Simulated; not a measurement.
# GeH2, HSE06 with spin-orbit coupling: a self-consistent calculation at fixed positions

Program: an electronic-structure code (development build), plane waves with its own PAW datasets. The cell is a known structure type with other elements put in, at an estimated volume. It was generated, and needn't be a real material.

## Input

Lengths are in Å, energies in eV and positions fractional. Keys for the starting density, mixing and convergence are left out.

```yaml
crystal:
  lattice:
    - [0.0, 2.709186, 2.709186]
    - [2.709186, 0.0, 2.709186]
    - [2.709186, 2.709186, 0.0]
  atoms:
    - { symbol: Ge, position: [0.0, 0.0, 0.0] }
    - { symbol: H, position: [0.25, 0.25, 0.25] }
    - { symbol: H, position: [0.75, 0.75, 0.75] }
kpoints:
  mp_grid: { grid: [4, 4, 4], shift: [0, 0, 0] }
magnetization:
  noncollinear: true
  spin_orbit: true
scf:
  occupations: { method: fermi_dirac }
hamiltonian:
  pseudopotentials: { kind: paw_fr }
  xc: hse06
basis:
  ecutwfc: 420
```

## Result

The hybrid ran on the mesh above. Its free energy and density were then corrected to a 6×6×6 mesh, by adding the change that a PBE run showed between the two meshes.

- Free energy: -4324.3231 eV per cell, -1441.4410 eV per atom (its zero depends on the PAW datasets)
- Valence electrons: 16
- k-points at the start of the run: 8
- Spin: spinor wavefunctions, with every site's spin moment under 0.01 μB

Electrons near each atom are the smooth valence density's integral over a sphere (radii in Å: Ge 1.40, H 0.66). The spheres may overlap, only waves up to 11 Å⁻¹ are summed, and the values aren't ionic charges.

| Atom | Electrons |
|---|---|
| Ge 1 | 12.28 |
| H 2 | 0.57 |
| H 3 | 0.57 |

Long-wave Fourier components of the smooth valence density, as its integral over the cell times exp(-iG·r), in electrons:

| h k l | d, Å | Re | Im |
|---|---|---|---|
| 0 0 1 | 3.128 | 9.74 | 0.00 |
| 0 1 0 | 3.128 | 9.74 | 0.00 |
| 1 0 0 | 3.128 | 9.74 | 0.00 |
| 1 1 1 | 3.128 | 9.74 | 0.00 |
| 0 1 1 | 2.709 | 7.71 | 0.00 |
| 1 0 1 | 2.709 | 7.71 | 0.00 |
| 1 1 0 | 2.709 | 7.71 | 0.00 |
| 0 1 -1 | 1.916 | 7.85 | 0.00 |
| 1 0 -1 | 1.916 | 7.85 | 0.00 |
| 1 1 2 | 1.916 | 7.85 | 0.00 |
| 1 -1 0 | 1.916 | 7.85 | 0.00 |
| 1 2 1 | 1.916 | 7.85 | 0.00 |
| 2 1 1 | 1.916 | 7.85 | 0.00 |
| 0 1 2 | 1.634 | 6.17 | 0.00 |

This state isn't known to be the ground state.
